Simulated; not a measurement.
# Ni2ZnSnS4, PBE +U: a self-consistent calculation at fixed positions

Program: an electronic-structure code (development build), plane waves with its own PAW datasets. The cell is a known structure type with other elements put in, then strained and with its atoms displaced. It was generated, and needn't be a real material.

## Input

Lengths are in Å, energies in eV and positions fractional. Keys for the starting density, mixing and convergence are left out.

```yaml
crystal:
  lattice:
    - [0.014007, 5.42707, 0.061951]
    - [5.301013, 0.014007, -0.101433]
    - [2.758768, 2.658695, -5.285341]
  atoms:
    - { symbol: Ni, position: [0.985006, 0.982756, 0.985526], spin: 2, spin_axis: [1.0, 0.0, 0.0] }
    - { symbol: Ni, position: [0.746329, 0.240359, 0.52936], spin: 2, spin_axis: [-0.5, 0.86602, 0.0] }
    - { symbol: Zn, position: [0.242505, 0.74594, 0.514568] }
    - { symbol: Sn, position: [0.437859, 0.496, 0.037209] }
    - { symbol: S, position: [0.325287, 0.859284, 0.756907] }
    - { symbol: S, position: [0.149597, 0.136187, 0.233627] }
    - { symbol: S, position: [0.858527, 0.322623, 0.760434] }
    - { symbol: S, position: [0.633077, 0.64685, 0.237742] }
kpoints:
  mp_grid: { grid: [4, 4, 4], shift: [0.5, 0.0, 0.5] }
magnetization:
  noncollinear: true
  spin_orbit: false
scf:
  occupations: { method: fermi_dirac, width: 0.0672 }
hamiltonian:
  pseudopotentials: { kind: paw }
  xc: pbe
  hubbard:
    sites: [{ species: Ni, l: d, u_eff: 1.66 }]
    projectors: all-electron-ortho-atomic
basis:
  ecutwfc: 420
```

## Result

- Free energy: -24629.3741 eV per cell, -3078.6718 eV per atom (its zero depends on the PAW datasets)
- Energy extrapolated to zero smearing: -24629.3676 eV per cell
- Valence electrons: 86
- k-points at the start of the run: 64
- Spin: spinor wavefunctions
- Total spin moment of the cell: about (0.9, 1.8, 0.0) μB

Electrons near each atom are the smooth valence density's integral over a sphere (radii in Å: Ni 1.38, Zn 1.40, Sn 1.40, S 1.32). The spheres may overlap, only waves up to 11 Å⁻¹ are summed, and the values aren't ionic charges. The spin moments are the program's own, under a smooth weight round each atom that overlaps its neighbours', so an atom can show some of a neighbour's spin and they needn't add up to the total.

| Atom | Electrons | Spin moment (x, y, z), μB |
|---|---|---|
| Ni 1 | 18.11 | 0.30, 0.62, 0.00 |
| Ni 2 | 17.68 | 0.37, 0.76, 0.00 |
| Zn 3 | 11.59 | 0.01, 0.02, 0.00 |
| Sn 4 | 12.87 | 0.00, 0.00, 0.00 |
| S 5 | 5.72 | 0.02, 0.05, 0.00 |
| S 6 | 5.82 | 0.01, 0.03, 0.00 |
| S 7 | 5.68 | 0.06, 0.12, 0.00 |
| S 8 | 5.57 | 0.03, 0.07, 0.00 |

Eigenvalues of the Hubbard occupation matrices (spin and orbital together):

- Ni 1 3d: 0.42 0.87 0.92 0.94 0.94 0.95 0.96 0.96 0.96 0.97
- Ni 2 3d: 0.29 0.87 0.93 0.95 0.96 0.96 0.97 0.97 0.98 0.98

Long-wave Fourier components of the smooth valence density, as its integral over the cell times exp(-iG·r), in electrons:

| h k l | d, Å | Re | Im |
|---|---|---|---|
| 0 0 1 | 5.262 | 2.16 | 2.89 |
| 1 0 0 | 4.869 | 6.38 | 2.41 |
| 0 1 1 | 4.807 | 7.16 | 11.5 |
| 1 0 1 | 4.777 | 3.17 | -3.23 |
| 0 1 0 | 4.661 | 6.78 | -4.68 |
| 1 1 1 | 3.802 | -1.00 | 11.3 |
| 1 -1 0 | 3.780 | -0.26 | 3.64 |
| 1 -1 -1 | 3.135 | 43.2 | 17.4 |
| 1 1 2 | 3.098 | 41.3 | 10.8 |
| 1 1 0 | 3.065 | 44.2 | -2.51 |
| 1 -1 1 | 3.008 | 43.5 | -11.9 |
| 0 1 2 | 2.978 | 2.22 | 2.73 |
| 1 0 -1 | 2.978 | 8.71 | -10.3 |
| 1 0 2 | 2.915 | 8.17 | 9.29 |

This state isn't known to be the ground state.
